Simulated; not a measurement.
# Ag2Ga2Se4, PBE: a self-consistent calculation at fixed positions

Program: an electronic-structure code (development build), plane waves with its own PAW datasets. The cell is strained, with displaced atoms. It was generated, and needn't be a real material.

## Input

Lengths are in Å, energies in eV and positions fractional. Keys for the starting density, mixing and convergence are left out.

```yaml
crystal:
  lattice:
    - [0.010545, 5.976222, 0.04839]
    - [6.019146, 0.010545, -0.004527]
    - [3.018957, 2.94944, -5.367568]
  atoms:
    - { symbol: Ag, position: [0.000996, 0.998897, 0.001921] }
    - { symbol: Ag, position: [0.77085, 0.268956, 0.483421] }
    - { symbol: Ga, position: [0.497715, 0.502321, 0.997762] }
    - { symbol: Ga, position: [0.234095, 0.741857, 0.512397] }
    - { symbol: Se, position: [0.361493, 0.409994, 0.758422] }
    - { symbol: Se, position: [0.592979, 0.117681, 0.244073] }
    - { symbol: Se, position: [0.872833, 0.840104, 0.750734] }
    - { symbol: Se, position: [0.153696, 0.609236, 0.258703] }
kpoints:
  mp_grid: { grid: [4, 4, 4], shift: [0.0, 0.0, 0.0] }
magnetization:
  spin_polarized: false
scf:
  occupations: { method: fermi_dirac }
  lower_state_search: "off"
hamiltonian:
  pseudopotentials: { kind: paw }
  xc: pbe
basis:
  ecutwfc: 420
```

## Result

- Free energy: -44626.7673 eV per cell, -5578.3459 eV per atom (its zero depends on the PAW datasets)
- Energy extrapolated to zero smearing: -44626.7653 eV per cell
- Valence electrons: 128
- k-points at the start of the run: 36
- Spin: not polarised

Electrons near each atom are the smooth valence density's integral over a sphere (radii in Å: Ag 1.40, Ga 1.40, Se 1.40). The spheres may overlap, only waves up to 11 Å⁻¹ are summed, and the values aren't ionic charges.

| Atom | Electrons |
|---|---|
| Ag 1 | 18.07 |
| Ag 2 | 18.06 |
| Ga 3 | 12.20 |
| Ga 4 | 12.22 |
| Se 5 | 15.14 |
| Se 6 | 15.08 |
| Se 7 | 15.14 |
| Se 8 | 15.18 |

Long-wave Fourier components of the smooth valence density, as the integral over the cell of the density times exp(-iG·r), in electrons:

| h k l | d, Å | Re | Im |
|---|---|---|---|
| 0 0 1 | 5.389 | 0.68 | -0.89 |
| 1 0 0 | 5.263 | 5.54 | 0.46 |
| 0 1 1 | 5.259 | 0.69 | 0.19 |
| 0 1 0 | 5.252 | -2.04 | -1.14 |
| 1 0 1 | 5.191 | 0.17 | -1.01 |
| 1 1 1 | 4.248 | 0.10 | 2.81 |
| 1 -1 0 | 4.233 | -0.20 | 2.58 |
| 1 1 0 | 3.353 | 42.7 | 43.8 |
| 1 -1 -1 | 3.349 | 46.6 | -45.5 |
| 1 1 2 | 3.319 | 47.3 | -45.5 |
| 1 -1 1 | 3.309 | 46.9 | 45.8 |
| 1 0 -1 | 3.101 | 0.65 | -6.78 |
| 0 1 2 | 3.087 | 8.87 | -9.62 |
| 0 1 -1 | 3.083 | 12.0 | 6.16 |

This state isn't known to be the ground state.
